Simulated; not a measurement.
# Au3Cu, PBE: a self-consistent calculation at fixed positions

Program: an electronic-structure code (development build), plane waves with its own PAW datasets. The cell is a slab in vacuum. It was generated, and needn't be a real material.

## Input

Lengths are in Å, energies in eV and positions fractional. Keys for the starting density, mixing and convergence are left out.

```yaml
crystal:
  lattice:
    - [5.625208, 0.0, 0.0]
    - [-2.763467, 4.764706, 0.0]
    - [0.0, 0.0, 17.27057889]
  atoms:
    - { symbol: Au, position: [0.361799, 0.15666, 0.5049411] }
    - { symbol: Au, position: [0.38109, 0.683974, 0.49216648] }
    - { symbol: Au, position: [0.804857, 0.673299, 0.49627749] }
    - { symbol: Cu, position: [0.778138, 0.12656, 0.50783352] }
kpoints:
  mp_grid: { grid: [4, 4, 1], shift: [0.0, 0.5, 0.0] }
magnetization:
  spin_polarized: false
scf:
  occupations: { method: gaussian, width: 0.0125 }
  lower_state_search: "off"
hamiltonian:
  pseudopotentials: { kind: paw }
  xc: pbe
efield:
  axis: 3
  dipole_correction: true
  amplitude: 0.207
basis:
  ecutwfc: 420
```

## Result

- Free energy: -46070.3564 eV per cell, -11517.5891 eV per atom (its zero depends on the PAW datasets)
- Energy extrapolated to zero smearing: -46070.3564 eV per cell
- Valence electrons: 76
- k-points at the start of the run: 8
- Spin: not polarised

Electrons near each atom are the smooth valence density's integral over a sphere (radii in Å: Au 1.40, Cu 1.40). The spheres may overlap, only waves up to 11 Å⁻¹ are summed, and the values aren't ionic charges.

| Atom | Electrons |
|---|---|
| Au 1 | 17.82 |
| Au 2 | 17.94 |
| Au 3 | 17.89 |
| Cu 4 | 18.47 |

Long-wave Fourier components of the smooth valence density, as its integral over the cell times exp(-iG·r), in electrons:

| h k l | d, Å | Re | Im |
|---|---|---|---|
| 0 0 1 | 17.271 | -74.8 | 0.12 |
| 0 0 2 | 8.635 | 71.5 | -0.27 |
| 0 0 3 | 5.757 | -66.4 | 0.47 |
| 1 0 0 | 4.866 | -13.3 | 8.85 |
| 1 -1 0 | 4.822 | 0.00 | 2.04 |
| 0 1 0 | 4.765 | 6.99 | 3.04 |
| 1 0 1 | 4.684 | 12.5 | -8.56 |
| 1 0 -1 | 4.684 | 13.7 | -9.10 |
| 1 -1 1 | 4.645 | 0.29 | -2.42 |
| 1 -1 -1 | 4.645 | -0.18 | -1.74 |
| 0 1 1 | 4.593 | -5.00 | -1.62 |
| 0 1 -1 | 4.593 | -8.92 | -4.20 |
| 0 0 4 | 4.318 | 60.2 | -0.74 |
| 1 0 2 | 4.239 | -11.3 | 8.25 |

This state isn't known to be the ground state.
